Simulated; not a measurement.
# Gd2In2Pd4, PBE: a self-consistent calculation at fixed positions

Program: an electronic-structure code (development build), plane waves with its own PAW datasets. The cell is strained, with displaced atoms. It was generated, and needn't be a real material.

## Input

Lengths are in Å, energies in eV and positions fractional. Keys for the starting density, mixing and convergence are left out.

```yaml
crystal:
  lattice:
    - [-3.289333, 6.550811, 3.305556]
    - [3.261889, 0.001755, 3.274601]
    - [3.266493, 3.26541, -0.002849]
  atoms:
    - { symbol: Gd, position: [0.251031, 0.746187, 0.494221] }
    - { symbol: Gd, position: [0.74973, 0.257464, 0.506191] }
    - { symbol: In, position: [0.003071, 0.008045, 0.005429] }
    - { symbol: In, position: [0.505208, 0.475516, 0.011954] }
    - { symbol: Pd, position: [0.119841, 0.389358, 0.234621] }
    - { symbol: Pd, position: [0.621327, 0.876284, 0.249107] }
    - { symbol: Pd, position: [0.370663, 0.127076, 0.746948] }
    - { symbol: Pd, position: [0.870975, 0.629673, 0.748279] }
kpoints:
  mp_grid: { grid: [3, 5, 5], shift: [0.5, 0.5, 0.5] }
magnetization:
  spin_polarized: false
scf:
  occupations: { method: fermi_dirac }
  lower_state_search: "off"
hamiltonian:
  pseudopotentials: { kind: paw }
  xc: pbe
basis:
  ecutwfc: 420
```

## Result

- Free energy: -57742.2850 eV per cell, -7217.7856 eV per atom (its zero depends on the PAW datasets)
- Energy extrapolated to zero smearing: -57741.4595 eV per cell
- Valence electrons: 134
- k-points at the start of the run: 38
- Spin: not polarised

Electrons near each atom are the smooth valence density's integral over a sphere (radii in Å: Gd 1.40, In 1.40, Pd 1.40). The spheres may overlap, only waves up to 11 Å⁻¹ are summed, and the values aren't ionic charges.

| Atom | Electrons |
|---|---|
| Gd 1 | 16.11 |
| Gd 2 | 16.12 |
| In 3 | 11.68 |
| In 4 | 11.69 |
| Pd 5 | 17.45 |
| Pd 6 | 17.46 |
| Pd 7 | 17.45 |
| Pd 8 | 17.45 |

Long-wave Fourier components of the smooth valence density, as its integral over the cell times exp(-iG·r), in electrons:

| h k l | d, Å | Re | Im |
|---|---|---|---|
| 1 0 0 | 7.594 | 0.00 | 0.25 |
| 0 1 0 | 3.948 | -1.42 | -0.88 |
| 1 0 1 | 3.940 | 0.34 | -0.29 |
| 0 1 1 | 3.939 | 1.55 | -1.38 |
| 2 0 0 | 3.797 | -6.96 | -0.82 |
| 0 0 1 | 3.780 | -6.03 | -0.89 |
| 1 1 1 | 3.776 | -7.25 | -0.15 |
| 1 -1 0 | 3.773 | -7.93 | -1.70 |
| 1 1 0 | 3.284 | -11.0 | 0.51 |
| 1 -1 -1 | 3.271 | -11.0 | -1.60 |
| 2 0 1 | 3.270 | -10.8 | -6.22 |
| 1 0 -1 | 3.012 | 1.60 | -0.85 |
| 2 1 1 | 3.008 | -1.89 | -1.03 |
| 2 -1 0 | 3.001 | 0.28 | 2.59 |

This state isn't known to be the ground state.
